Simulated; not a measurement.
# CePb3, PBE: a self-consistent calculation at fixed positions

Program: an electronic-structure code (development build), plane waves with its own PAW datasets. The cell is disordered. It was generated, and needn't be a real material.

## Input

Lengths are in Å, energies in eV and positions fractional. Keys for the starting density, mixing and convergence are left out.

```yaml
crystal:
  lattice:
    - [4.823536, -0.675376, -0.360721]
    - [1.139855, 4.955565, -0.785561]
    - [-0.067254, 1.191042, 5.096324]
  atoms:
    - { symbol: Ce, position: [0.586023, 0.715313, 0.656601] }
    - { symbol: Pb, position: [0.024387, 0.266803, 0.418797] }
    - { symbol: Pb, position: [0.138621, 0.751532, 0.105736] }
    - { symbol: Pb, position: [0.507163, 0.194477, 0.064677] }
kpoints:
  mp_grid: { grid: [4, 4, 4], shift: [0.5, 0.0, 0.5] }
magnetization:
  spin_polarized: false
scf:
  occupations: { method: fermi_dirac }
  lower_state_search: "off"
hamiltonian:
  pseudopotentials: { kind: paw }
  xc: pbe
basis:
  ecutwfc: 420
```

## Result

- Free energy: -42295.1031 eV per cell, -10573.7758 eV per atom (its zero depends on the PAW datasets)
- Energy extrapolated to zero smearing: -42294.9409 eV per cell
- Valence electrons: 54
- k-points at the start of the run: 32
- Spin: not polarised

Electrons near each atom are the smooth valence density's integral over a sphere (radii in Å: Ce 1.40, Pb 1.40). The spheres may overlap, only waves up to 11 Å⁻¹ are summed, and the values aren't ionic charges.

| Atom | Electrons |
|---|---|
| Ce 1 | 9.27 |
| Pb 2 | 12.07 |
| Pb 3 | 12.12 |
| Pb 4 | 12.09 |

Long-wave Fourier components of the smooth valence density, as its integral over the cell times exp(-iG·r), in electrons:

| h k l | d, Å | Re | Im |
|---|---|---|---|
| 0 0 1 | 5.182 | 4.64 | -9.62 |
| 0 1 0 | 5.105 | 0.93 | -2.19 |
| 1 0 0 | 4.824 | 0.01 | -5.29 |
| 0 1 1 | 3.791 | -2.73 | 1.99 |
| 1 0 -1 | 3.771 | -1.23 | 3.22 |
| 1 1 0 | 3.707 | 0.05 | -0.14 |
| 0 1 -1 | 3.500 | 10.9 | 5.61 |
| 1 -1 0 | 3.334 | -5.44 | -0.92 |
| 1 0 1 | 3.332 | -14.7 | -12.8 |
| 1 1 -1 | 3.069 | -0.92 | 22.5 |
| 1 -1 -1 | 2.998 | -4.23 | -25.6 |
| 1 1 1 | 2.964 | 10.6 | 15.9 |
| 1 -1 1 | 2.644 | -11.7 | -9.88 |
| 0 0 2 | 2.591 | 7.78 | -8.38 |

This state isn't known to be the ground state.
